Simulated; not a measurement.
# Zn, RPBE: a self-consistent calculation at fixed positions

Program: an electronic-structure code (development build), plane waves with its own PAW datasets. The cell is a known structure type with other elements put in, at an estimated volume. It was generated, and needn't be a real material.

## Input

Lengths are in Å, energies in eV and positions fractional. Keys for the starting density, mixing and convergence are left out.

```yaml
crystal:
  lattice:
    - [-1.609141, 1.609141, 1.609141]
    - [1.609141, -1.609141, 1.609141]
    - [1.609141, 1.609141, -1.609141]
  atoms:
    - { symbol: Zn, position: [0.0, 0.0, 0.0] }
kpoints:
  mp_grid: { grid: [8, 8, 8], shift: [0.0, 0.0, 0.0] }
magnetization:
  spin_polarized: false
scf:
  occupations: { method: gaussian, width: 0.1192 }
  lower_state_search: "off"
hamiltonian:
  pseudopotentials: { kind: paw }
  xc: rpbe
basis:
  ecutwfc: 420
```

## Result

- Free energy: -3324.3428 eV per cell, -3324.3428 eV per atom (its zero depends on the PAW datasets)
- Energy extrapolated to zero smearing: -3324.3414 eV per cell
- Valence electrons: 12
- k-points at the start of the run: 29
- Spin: not polarised

Electrons near each atom are the smooth valence density's integral over a sphere (radii in Å: Zn 1.40). The spheres may overlap, only waves up to 11 Å⁻¹ are summed, and the values aren't ionic charges.

| Atom | Electrons |
|---|---|
| Zn 1 | 11.11 |

Long-wave Fourier components of the smooth valence density, as its integral over the cell times exp(-iG·r), in electrons:

| h k l | d, Å | Re | Im |
|---|---|---|---|
| 0 0 1 | 2.276 | 7.03 | 0.00 |
| 0 1 0 | 2.276 | 7.03 | 0.00 |
| 0 1 -1 | 2.276 | 7.03 | 0.00 |
| 1 0 0 | 2.276 | 7.03 | 0.00 |
| 1 0 -1 | 2.276 | 7.03 | 0.00 |
| 1 -1 0 | 2.276 | 7.03 | 0.00 |
| 1 1 -1 | 1.609 | 5.25 | 0.00 |
| 1 -1 1 | 1.609 | 5.25 | 0.00 |
| 1 -1 -1 | 1.609 | 5.25 | 0.00 |
| 0 2 -1 | 1.314 | 4.15 | 0.00 |
| 1 1 0 | 1.314 | 4.15 | 0.00 |
| 1 1 -2 | 1.314 | 4.15 | 0.00 |
| 2 0 -1 | 1.314 | 4.15 | 0.00 |
| 2 -1 0 | 1.314 | 4.15 | 0.00 |

This state isn't known to be the ground state.
